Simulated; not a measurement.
# Gd4In2Ge4, PBE: a self-consistent calculation at fixed positions

Program: an electronic-structure code (development build), plane waves with its own PAW datasets. The cell matches entry 4000650 of the Crystallography Open Database, at 1.005 times its volume per atom.

## Input

Lengths are in Å, energies in eV and positions fractional. Keys for the starting density, mixing and convergence are left out.

```yaml
crystal:
  lattice:
    - [7.352363, 0.0, 0.0]
    - [0.0, 7.352363, 0.0]
    - [0.0, 0.0, 4.237071]
  atoms:
    - { symbol: Gd, position: [0.17858, 0.67858, 0.5] }
    - { symbol: Gd, position: [0.32142, 0.17858, 0.5] }
    - { symbol: Gd, position: [0.82142, 0.32142, 0.5] }
    - { symbol: Gd, position: [0.67858, 0.82142, 0.5] }
    - { symbol: In, position: [0.0, 0.0, 0.0] }
    - { symbol: In, position: [0.5, 0.5, 0.0] }
    - { symbol: Ge, position: [0.37909, 0.87909, 0.0] }
    - { symbol: Ge, position: [0.12091, 0.37909, 0.0] }
    - { symbol: Ge, position: [0.62091, 0.12091, 0.0] }
    - { symbol: Ge, position: [0.87909, 0.62091, 0.0] }
kpoints:
  mp_grid: { grid: [3, 3, 4], shift: [0.5, 0.5, 0.0] }
magnetization:
  spin_polarized: false
scf:
  occupations: { method: fermi_dirac }
  lower_state_search: "off"
hamiltonian:
  pseudopotentials: { kind: paw }
  xc: pbe
basis:
  ecutwfc: 420
```

## Result

- Free energy: -65683.6563 eV per cell, -6568.3656 eV per atom (its zero depends on the PAW datasets)
- Energy extrapolated to zero smearing: -65681.9730 eV per cell
- Valence electrons: 154
- k-points at the start of the run: 9
- Spin: not polarised

Electrons near each atom are the smooth valence density's integral over a sphere (radii in Å: Gd 1.40, In 1.40, Ge 1.40). The spheres may overlap, only waves up to 11 Å⁻¹ are summed, and the values aren't ionic charges.

| Atom | Electrons |
|---|---|
| Gd 1 | 15.88 |
| Gd 2 | 15.88 |
| Gd 3 | 15.88 |
| Gd 4 | 15.88 |
| In 5 | 11.43 |
| In 6 | 11.43 |
| Ge 7 | 13.11 |
| Ge 8 | 13.11 |
| Ge 9 | 13.11 |
| Ge 10 | 13.11 |

Long-wave Fourier components of the smooth valence density, as its integral over the cell times exp(-iG·r), in electrons:

| h k l | d, Å | Re | Im |
|---|---|---|---|
| 1 1 0 | 5.199 | -15.5 | 0.00 |
| 1 -1 0 | 5.199 | -15.5 | 0.00 |
| 0 0 1 | 4.237 | 11.5 | 0.00 |
| 0 2 0 | 3.676 | -10.6 | 0.00 |
| 2 0 0 | 3.676 | -10.6 | 0.00 |
| 1 2 0 | 3.288 | -3.67 | 0.00 |
| 1 -2 0 | 3.288 | 3.67 | 0.00 |
| 2 1 0 | 3.288 | 3.67 | 0.00 |
| 2 -1 0 | 3.288 | -3.67 | 0.00 |
| 1 1 1 | 3.284 | 3.42 | 0.00 |
| 1 1 -1 | 3.284 | 3.42 | 0.00 |
| 1 -1 1 | 3.284 | 3.42 | 0.00 |
| 1 -1 -1 | 3.284 | 3.42 | 0.00 |
| 0 2 1 | 2.777 | 40.3 | 0.00 |

This state isn't known to be the ground state.
